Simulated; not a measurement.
# Sr2S2Zn2As2, r2SCAN: a self-consistent calculation at fixed positions

Program: an electronic-structure code (development build), plane waves with its own PAW datasets. The cell is a known structure type with other elements put in, at an estimated volume. It was generated, and needn't be a real material.

## Input

Lengths are in Å, energies in eV and positions fractional. Keys for the starting density, mixing and convergence are left out.

```yaml
crystal:
  lattice:
    - [4.216052, 0.0, 0.0]
    - [0.0, 4.216052, 0.0]
    - [0.0, 0.0, 9.22821]
  atoms:
    - { symbol: Sr, position: [0.25, 0.25, 0.1677] }
    - { symbol: Sr, position: [0.75, 0.75, 0.8323] }
    - { symbol: S, position: [0.25, 0.25, 0.6648] }
    - { symbol: S, position: [0.75, 0.75, 0.3352] }
    - { symbol: Zn, position: [0.25, 0.75, 0.0] }
    - { symbol: Zn, position: [0.75, 0.25, 0.0] }
    - { symbol: As, position: [0.25, 0.75, 0.5] }
    - { symbol: As, position: [0.75, 0.25, 0.5] }
kpoints:
  mp_grid: { grid: [4, 4, 2], shift: [0.0, 0.0, 0.0] }
magnetization:
  spin_polarized: false
scf:
  occupations: { method: fermi_dirac }
  lower_state_search: "off"
hamiltonian:
  pseudopotentials: { kind: paw }
  xc: r2scan
basis:
  ecutwfc: 500
```

## Result

- Free energy: -25297.5044 eV per cell, -3162.1881 eV per atom (its zero depends on the PAW datasets)
- Energy extrapolated to zero smearing: -25297.3764 eV per cell
- Valence electrons: 86
- k-points at the start of the run: 12
- Spin: not polarised

Electrons near each atom are the smooth valence density's integral over a sphere (radii in Å: Sr 1.40, S 1.32, Zn 1.40, As 1.40). The spheres may overlap, only waves up to 11 Å⁻¹ are summed, and the values aren't ionic charges.

| Atom | Electrons |
|---|---|
| Sr 1 | 8.33 |
| Sr 2 | 8.33 |
| S 3 | 5.29 |
| S 4 | 5.29 |
| Zn 5 | 11.48 |
| Zn 6 | 11.48 |
| As 7 | 13.88 |
| As 8 | 13.88 |

Long-wave Fourier components of the smooth valence density, as its integral over the cell times exp(-iG·r), in electrons:

| h k l | d, Å | Re | Im |
|---|---|---|---|
| 0 0 1 | 9.228 | -2.20 | 0.00 |
| 0 0 2 | 4.614 | 34.0 | 0.00 |
| 0 1 1 | 3.835 | -3.99 | 0.00 |
| 0 1 -1 | 3.835 | 3.99 | 0.00 |
| 1 0 1 | 3.835 | -3.99 | 0.00 |
| 1 0 -1 | 3.835 | 3.99 | 0.00 |
| 0 1 2 | 3.112 | -13.0 | 0.00 |
| 0 1 -2 | 3.112 | 13.0 | 0.00 |
| 1 0 2 | 3.112 | -13.0 | 0.00 |
| 1 0 -2 | 3.112 | 13.0 | 0.00 |
| 0 0 3 | 3.076 | -7.15 | 0.00 |
| 1 1 0 | 2.981 | 22.2 | 0.00 |
| 1 -1 0 | 2.981 | -22.2 | 0.00 |
| 1 1 1 | 2.837 | -4.82 | 0.00 |

This state isn't known to be the ground state.
